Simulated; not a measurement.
# Er2, PBE: a self-consistent calculation at fixed positions

Program: an electronic-structure code (development build), plane waves with its own PAW datasets. The system is an isolated atom, molecule or cluster in a periodic box.

## Input

Lengths are in Å, energies in eV and positions fractional. Keys for the starting density, mixing and convergence are left out.

```yaml
crystal:
  lattice:
    - [9.113628, 0.0, 0.0]
    - [0.0, 11.041864, 0.0]
    - [0.0, 0.0, 9.661533]
  atoms:
    - { symbol: Er, position: [0.124193, 0.76269, 0.729852] }
    - { symbol: Er, position: [0.090307, 0.501145, 0.972936] }
kpoints:
  mp_grid: { grid: [1, 1, 1], shift: [0.0, 0.0, 0.0] }
magnetization:
  spin_polarized: false
scf:
  occupations: { method: fermi_dirac }
  lower_state_search: "off"
hamiltonian:
  pseudopotentials: { kind: paw }
  xc: pbe
basis:
  ecutwfc: 420
```

## Result

- Free energy: -24168.6654 eV per cell, -12084.3327 eV per atom (its zero depends on the PAW datasets)
- Energy extrapolated to zero smearing: -24168.0839 eV per cell
- Valence electrons: 44
- k-points at the start of the run: 1
- Spin: not polarised

Electrons near each atom are the smooth valence density's integral over a sphere (radii in Å: Er 1.40). The spheres may overlap, only waves up to 11 Å⁻¹ are summed, and the values aren't ionic charges.

| Atom | Electrons |
|---|---|
| Er 1 | 19.91 |
| Er 2 | 19.91 |

Long-wave Fourier components of the smooth valence density, as its integral over the cell times exp(-iG·r), in electrons:

| h k l | d, Å | Re | Im |
|---|---|---|---|
| 0 1 0 | 11.042 | -19.4 | 21.1 |
| 0 0 1 | 9.662 | 17.9 | 24.2 |
| 1 0 0 | 9.114 | 32.1 | -25.6 |
| 0 1 1 | 7.271 | -39.8 | -4.19 |
| 0 1 -1 | 7.271 | -0.11 | -0.58 |
| 1 1 0 | 7.029 | -1.62 | 23.8 |
| 1 -1 0 | 7.029 | -29.7 | -4.64 |
| 1 0 1 | 6.630 | 30.1 | 8.00 |
| 1 0 -1 | 6.630 | -0.93 | -25.4 |
| 1 1 1 | 5.684 | -31.6 | 20.2 |
| 1 1 -1 | 5.684 | -3.44 | -2.93 |
| 1 -1 1 | 5.684 | -1.64 | -3.15 |
| 1 -1 -1 | 5.684 | -27.1 | 26.7 |
| 0 2 0 | 5.521 | 0.24 | 2.72 |

This state isn't known to be the ground state.
